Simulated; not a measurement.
# C2NH5, PBE: a self-consistent calculation at fixed positions

Program: an electronic-structure code (development build), plane waves with its own PAW datasets. The system is an isolated atom, molecule or cluster in a periodic box.

## Input

Lengths are in Å, energies in eV and positions fractional. Keys for the starting density, mixing and convergence are left out.

```yaml
crystal:
  lattice:
    - [10.942067, 0.0, 0.0]
    - [0.0, 10.286426, 0.0]
    - [0.0, 0.0, 9.255431]
  atoms:
    - { symbol: C, position: [0.608838068, 0.447528815, 0.46506369], spin: 0.333 }
    - { symbol: "N", position: [0.505542718, 0.444099096, 0.530029372], spin: 0.333 }
    - { symbol: C, position: [0.421288148, 0.557191309, 0.517538632], spin: 0.333 }
    - { symbol: H, position: [0.635836596, 0.532177398, 0.408094475] }
    - { symbol: H, position: [0.669487675, 0.368492619, 0.468767054] }
    - { symbol: H, position: [0.451315738, 0.631507381, 0.592007163] }
    - { symbol: H, position: [0.330512325, 0.527772565, 0.547187144] }
    - { symbol: H, position: [0.424934025, 0.597300025, 0.407992837] }
kpoints:
  mp_grid: { grid: [1, 1, 1], shift: [0.0, 0.0, 0.0] }
magnetization:
  spin_polarized: true
scf:
  occupations: { method: gaussian, width: 0.0175 }
hamiltonian:
  pseudopotentials: { kind: paw }
  xc: pbe
basis:
  ecutwfc: 420
total_charge: 1
```

## Result

- Free energy: -957.8980 eV per cell, -119.7372 eV per atom (its zero depends on the PAW datasets)
- Energy extrapolated to zero smearing: -957.8980 eV per cell
- Valence electrons: 17
- k-points at the start of the run: 1
- Spin: collinear
- Total spin moment of the cell: about -1.0 μB

Electrons near each atom are the smooth valence density's integral over a sphere (radii in Å: C 1.06, N 1.02, H 0.66). The spheres may overlap, only waves up to 11 Å⁻¹ are summed, and the values aren't ionic charges. The spin moments are the program's own, from other spheres that don't overlap.

| Atom | Electrons | Spin moment, μB |
|---|---|---|
| C 1 | 4.76 | 0.00 |
| N 2 | 5.14 | -0.35 |
| C 3 | 4.63 | -0.02 |
| H 4 | 0.86 | -0.04 |
| H 5 | 0.89 | -0.02 |
| H 6 | 0.87 | -0.01 |
| H 7 | 0.87 | -0.01 |
| H 8 | 0.84 | -0.02 |

Long-wave Fourier components of the smooth valence density, as its integral over the cell times exp(-iG·r), in electrons:

| h k l | d, Å | Re | Im |
|---|---|---|---|
| 1 0 0 | 10.942 | -13.9 | 0.62 |
| 0 1 0 | 10.286 | -14.9 | -0.64 |
| 0 0 1 | 9.255 | -15.6 | 0.15 |
| 1 1 0 | 7.495 | 14.5 | -0.08 |
| 1 -1 0 | 7.495 | 9.91 | -0.94 |
| 1 0 1 | 7.066 | 13.9 | -0.96 |
| 1 0 -1 | 7.066 | 11.5 | -0.17 |
| 0 1 1 | 6.880 | 13.4 | 0.64 |
| 0 1 -1 | 6.880 | 13.9 | 0.84 |
| 1 1 1 | 5.824 | -14.3 | 0.15 |
| 1 1 -1 | 5.824 | -12.4 | -0.29 |
| 1 -1 1 | 5.824 | -10.3 | 1.36 |
| 1 -1 -1 | 5.824 | -7.87 | 0.58 |
| 2 0 0 | 5.471 | 7.03 | -0.32 |

This state isn't known to be the ground state.
